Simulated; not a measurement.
# C4O4, a composed functional: a self-consistent calculation at fixed positions

Program: an electronic-structure code (development build), plane waves with its own PAW datasets. The cell is strained, with displaced atoms. It was generated, and needn't be a real material.

## Input

Lengths are in Å, energies in eV and positions fractional. Keys for the starting density, mixing and convergence are left out.

```yaml
crystal:
  lattice:
    - [5.6026282, 0.03491392, 0.095249]
    - [0.03491392, 5.41795518, 0.10511196]
    - [0.095249, 0.10511196, 5.55582361]
  atoms:
    - { symbol: C, position: [0.95376361, 0.96091738, 0.96508046] }
    - { symbol: C, position: [0.54569984, 0.04266936, 0.46924772] }
    - { symbol: C, position: [0.44785583, 0.54031217, 0.03544667] }
    - { symbol: C, position: [0.04561551, 0.45967669, 0.52889749] }
    - { symbol: O, position: [0.06150488, 0.05676939, 0.06738467] }
    - { symbol: O, position: [0.43154789, 0.93166983, 0.5668687] }
    - { symbol: O, position: [0.57221081, 0.43280232, 0.92384259] }
    - { symbol: O, position: [0.93720238, 0.56846236, 0.42444836] }
kpoints:
  mp_grid: { grid: [2, 2, 2], shift: [0, 0, 0] }
magnetization:
  spin_polarized: false
scf:
  occupations: { method: cold, width: 0.0183 }
hamiltonian:
  pseudopotentials: { kind: paw }
  xc:
    exchange: pbe
    correlation: pbe
    exx: { coeff: 0.25, omega: 0.238 }
basis:
  ecutwfc: 420
```

## Result

The hybrid ran on the mesh above. Its free energy and density were then corrected to a 3×4×3 mesh, by adding the change that a PBE run showed between the two meshes.

- Free energy: -3262.3199 eV per cell, -407.7900 eV per atom (its zero depends on the PAW datasets)
- Valence electrons: 40
- k-points at the start of the run: 8
- Spin: not polarised

Electrons near each atom are the smooth valence density's integral over a sphere (radii in Å: C 1.06, O 0.95). The spheres may overlap, only waves up to 11 Å⁻¹ are summed, and the values aren't ionic charges.

| Atom | Electrons |
|---|---|
| C 1 | 5.51 |
| C 2 | 5.46 |
| C 3 | 4.95 |
| C 4 | 5.41 |
| O 5 | 6.29 |
| O 6 | 6.27 |
| O 7 | 6.09 |
| O 8 | 6.25 |

Long-wave Fourier components of the smooth valence density, as its integral over the cell times exp(-iG·r), in electrons:

| h k l | d, Å | Re | Im |
|---|---|---|---|
| 1 0 0 | 5.600 | 0.30 | 0.07 |
| 0 0 1 | 5.550 | -0.09 | -0.02 |
| 0 1 0 | 5.415 | 0.15 | 0.30 |
| 1 0 1 | 4.010 | 0.21 | -5.25 |
| 0 1 1 | 3.952 | 0.49 | -4.09 |
| 1 1 0 | 3.916 | 0.43 | -3.70 |
| 1 0 -1 | 3.877 | 0.48 | 5.88 |
| 1 -1 0 | 3.870 | -0.27 | -4.31 |
| 0 1 -1 | 3.804 | -0.14 | -4.22 |
| 1 1 1 | 3.279 | 22.8 | 1.46 |
| 1 -1 -1 | 3.180 | 21.8 | 0.48 |
| 1 -1 1 | 3.169 | 21.8 | -0.78 |
| 1 1 -1 | 3.125 | 21.5 | -1.18 |
| 2 0 0 | 2.800 | 17.6 | 0.05 |

This state isn't known to be the ground state.
